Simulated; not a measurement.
# O8Ta2Lu2, r2SCAN with spin-orbit coupling: a self-consistent calculation at fixed positions

Program: an electronic-structure code (development build), plane waves with its own PAW datasets. The cell matches entry 1530904 of the Crystallography Open Database, at 1.033 times its volume per atom.

## Input

Lengths are in Å, energies in eV and positions fractional. Keys for the starting density, mixing and convergence are left out.

```yaml
crystal:
  lattice:
    - [5.297288, 0.0, 0.0]
    - [0.0, 5.4833, 0.0]
    - [-0.542012, 0.0, 5.088561]
  atoms:
    - { symbol: O, position: [0.0995, 0.0844, 0.2505] }
    - { symbol: O, position: [0.4005, 0.0844, 0.7495] }
    - { symbol: O, position: [0.9005, 0.9156, 0.7495] }
    - { symbol: O, position: [0.5995, 0.9156, 0.2505] }
    - { symbol: O, position: [0.5018, 0.433, 0.2704] }
    - { symbol: O, position: [0.9982, 0.433, 0.7296] }
    - { symbol: O, position: [0.4982, 0.567, 0.7296] }
    - { symbol: O, position: [0.0018, 0.567, 0.2704] }
    - { symbol: Ta, position: [0.25, 0.3038, 0.0] }
    - { symbol: Ta, position: [0.75, 0.6962, 0.0] }
    - { symbol: Lu, position: [0.25, 0.7681, 0.5] }
    - { symbol: Lu, position: [0.75, 0.2319, 0.5] }
kpoints:
  mp_grid: { grid: [4, 4, 4], shift: [0.5, 0.0, 0.5] }
magnetization:
  noncollinear: true
  spin_orbit: true
scf:
  occupations: { method: fermi_dirac }
hamiltonian:
  pseudopotentials: { kind: paw_fr }
  xc: r2scan
basis:
  ecutwfc: 500
```

## Result

- Free energy: -53844.4146 eV per cell, -4487.0345 eV per atom (its zero depends on the PAW datasets)
- Energy extrapolated to zero smearing: -53844.4146 eV per cell
- Valence electrons: 124
- k-points at the start of the run: 24
- Spin: spinor wavefunctions, with every site's spin moment under 0.01 μB

Electrons near each atom are the smooth valence density's integral over a sphere (radii in Å: O 0.95, Ta 1.40, Lu 1.40). The spheres may overlap, only waves up to 11 Å⁻¹ are summed, and the values aren't ionic charges.

| Atom | Electrons |
|---|---|
| O 1 | 5.73 |
| O 2 | 5.73 |
| O 3 | 5.73 |
| O 4 | 5.73 |
| O 5 | 5.85 |
| O 6 | 5.85 |
| O 7 | 5.85 |
| O 8 | 5.85 |
| Ta 9 | 11.49 |
| Ta 10 | 11.49 |
| Lu 11 | 23.25 |
| Lu 12 | 23.25 |

Long-wave Fourier components of the smooth valence density, as its integral over the cell times exp(-iG·r), in electrons:

| h k l | d, Å | Re | Im |
|---|---|---|---|
| 0 1 0 | 5.483 | -2.61 | 0.00 |
| 0 0 1 | 5.089 | -26.3 | 0.00 |
| 1 1 0 | 3.799 | 17.2 | 0.00 |
| 1 -1 0 | 3.799 | -17.2 | 0.00 |
| 0 1 1 | 3.730 | -7.15 | 0.00 |
| 0 1 -1 | 3.730 | -7.15 | 0.00 |
| 1 1 -1 | 3.162 | -47.9 | 0.00 |
| 1 -1 -1 | 3.162 | 47.9 | 0.00 |
| 1 1 1 | 2.938 | -45.6 | 0.00 |
| 1 -1 1 | 2.938 | 45.6 | 0.00 |
| 0 2 0 | 2.742 | -21.2 | 0.00 |
| 2 0 0 | 2.634 | -21.0 | 0.00 |
| 0 0 2 | 2.544 | 9.71 | 0.00 |
| 2 0 -1 | 2.447 | 33.5 | 0.00 |

This state isn't known to be the ground state.
